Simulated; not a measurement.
# Ba2F4, PBE: a self-consistent calculation at fixed positions

Program: an electronic-structure code (development build), plane waves with its own PAW datasets. The cell is strained, with displaced atoms. It was generated, and needn't be a real material.

## Input

Lengths are in Å, energies in eV and positions fractional. Keys for the starting density, mixing and convergence are left out.

```yaml
crystal:
  lattice:
    - [-3.163007, -0.015534, 3.20133]
    - [3.194318, -0.001182, 3.23264]
    - [0.014353, 6.291119, -0.016716]
  atoms:
    - { symbol: Ba, position: [0.992898, 0.040515, 0.998354] }
    - { symbol: Ba, position: [0.495988, 0.519464, 0.506587] }
    - { symbol: F, position: [0.918915, 0.573722, 0.278254] }
    - { symbol: F, position: [0.49021, 0.02421, 0.742799] }
    - { symbol: F, position: [0.993049, 0.481097, 0.729382] }
    - { symbol: F, position: [0.522795, 0.971618, 0.255301] }
kpoints:
  mp_grid: { grid: [4, 4, 3], shift: [0.0, 0.5, 0.5] }
magnetization:
  spin_polarized: false
scf:
  occupations: { method: gaussian, width: 0.1448 }
  lower_state_search: "off"
hamiltonian:
  pseudopotentials: { kind: paw }
  xc: pbe
basis:
  ecutwfc: 420
```

## Result

- Free energy: -15144.1690 eV per cell, -2524.0282 eV per atom (its zero depends on the PAW datasets)
- Energy extrapolated to zero smearing: -15144.1690 eV per cell
- Valence electrons: 48
- k-points at the start of the run: 24
- Spin: not polarised

Electrons near each atom are the smooth valence density's integral over a sphere (radii in Å: Ba 1.40, F 0.96). The spheres may overlap, only waves up to 11 Å⁻¹ are summed, and the values aren't ionic charges.

| Atom | Electrons |
|---|---|
| Ba 1 | 7.31 |
| Ba 2 | 7.38 |
| F 3 | 6.70 |
| F 4 | 6.69 |
| F 5 | 6.70 |
| F 6 | 6.69 |

Long-wave Fourier components of the smooth valence density, as its integral over the cell times exp(-iG·r), in electrons:

| h k l | d, Å | Re | Im |
|---|---|---|---|
| 0 0 1 | 6.291 | -2.69 | 0.42 |
| 0 1 0 | 4.544 | 0.39 | 1.54 |
| 1 0 0 | 4.500 | -0.80 | 4.08 |
| 0 1 -1 | 3.685 | 5.22 | -1.37 |
| 0 1 1 | 3.683 | 16.1 | -2.92 |
| 1 0 -1 | 3.672 | 4.30 | -0.82 |
| 1 0 1 | 3.648 | 12.1 | 0.38 |
| 1 1 0 | 3.217 | -15.3 | -2.07 |
| 1 -1 0 | 3.179 | -12.6 | -2.03 |
| 0 0 2 | 3.146 | -14.8 | 0.14 |
| 1 1 -1 | 2.870 | 2.01 | -0.48 |
| 1 1 1 | 2.858 | 1.93 | -0.06 |
| 1 -1 -1 | 2.842 | 3.50 | 3.48 |
| 1 -1 1 | 2.832 | -0.48 | -1.14 |

This state isn't known to be the ground state.
